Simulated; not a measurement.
# Tm2Ba3TeO5, a composed functional: a self-consistent calculation at fixed positions

Program: an electronic-structure code (development build), plane waves with its own PAW datasets. The cell is a known structure type with other elements put in, at an estimated volume. It was generated, and needn't be a real material.

## Input

Lengths are in Å, energies in eV and positions fractional. Keys for the starting density, mixing and convergence are left out.

```yaml
crystal:
  lattice:
    - [4.38467, 0.0, 0.0]
    - [0.0, 4.38467, 0.0]
    - [0.0, 0.0, 11.822072]
  atoms:
    - { symbol: Tm, position: [0.5, 0.5, 0.17758] }
    - { symbol: Tm, position: [0.5, 0.5, 0.82242] }
    - { symbol: Ba, position: [0.0, 0.0, 0.0] }
    - { symbol: Ba, position: [0.0, 0.0, 0.33754] }
    - { symbol: Ba, position: [0.0, 0.0, 0.66246] }
    - { symbol: Te, position: [0.5, 0.5, 0.5] }
    - { symbol: O, position: [0.0, 0.5, 0.2001] }
    - { symbol: O, position: [0.5, 0.0, 0.2001] }
    - { symbol: O, position: [0.0, 0.5, 0.7999] }
    - { symbol: O, position: [0.5, 0.0, 0.7999] }
    - { symbol: O, position: [0.5, 0.5, 0.0] }
kpoints:
  mp_grid: { grid: [4, 4, 2], shift: [0.0, 0.0, 0.0] }
magnetization:
  spin_polarized: false
scf:
  occupations: { method: fermi_dirac, width: 0.0131 }
  lower_state_search: standard
hamiltonian:
  pseudopotentials: { kind: paw }
  xc: { exchange: r2scan, correlation: pbesol }
basis:
  ecutwfc: 500
```

## Result

- Free energy: -53664.2286 eV per cell, -4878.5662 eV per atom (its zero depends on the PAW datasets)
- Energy extrapolated to zero smearing: -53664.2179 eV per cell
- Valence electrons: 122
- k-points at the start of the run: 20 (the crystal's symmetry wasn't imposed)
- Spin: not polarised

Electrons near each atom are the smooth valence density's integral over a sphere (radii in Å: Tm 1.40, Ba 1.40, Te 1.40, O 0.95). The spheres may overlap, only waves up to 11 Å⁻¹ are summed, and the values aren't ionic charges.

| Atom | Electrons |
|---|---|
| Tm 1 | 21.14 |
| Tm 2 | 21.14 |
| Ba 3 | 7.31 |
| Ba 4 | 7.40 |
| Ba 5 | 7.40 |
| Te 6 | 14.21 |
| O 7 | 5.72 |
| O 8 | 5.72 |
| O 9 | 5.72 |
| O 10 | 5.72 |
| O 11 | 5.76 |

Long-wave Fourier components of the smooth valence density, as its integral over the cell times exp(-iG·r), in electrons:

| h k l | d, Å | Re | Im |
|---|---|---|---|
| 0 0 1 | 11.822 | 16.9 | 0.00 |
| 0 0 2 | 5.911 | -23.3 | 0.00 |
| 0 1 0 | 4.385 | -37.9 | 0.00 |
| 1 0 0 | 4.385 | -37.9 | 0.00 |
| 0 1 1 | 4.111 | -9.75 | 0.00 |
| 0 1 -1 | 4.111 | -9.75 | 0.00 |
| 1 0 1 | 4.111 | -9.75 | 0.00 |
| 1 0 -1 | 4.111 | -9.75 | 0.00 |
| 0 0 3 | 3.941 | -43.3 | 0.00 |
| 0 1 2 | 3.522 | 5.42 | 0.00 |
| 0 1 -2 | 3.522 | 5.42 | 0.00 |
| 1 0 2 | 3.522 | 5.41 | 0.00 |
| 1 0 -2 | 3.522 | 5.41 | 0.00 |
| 1 1 0 | 3.100 | 38.4 | 0.00 |

This state isn't known to be the ground state.
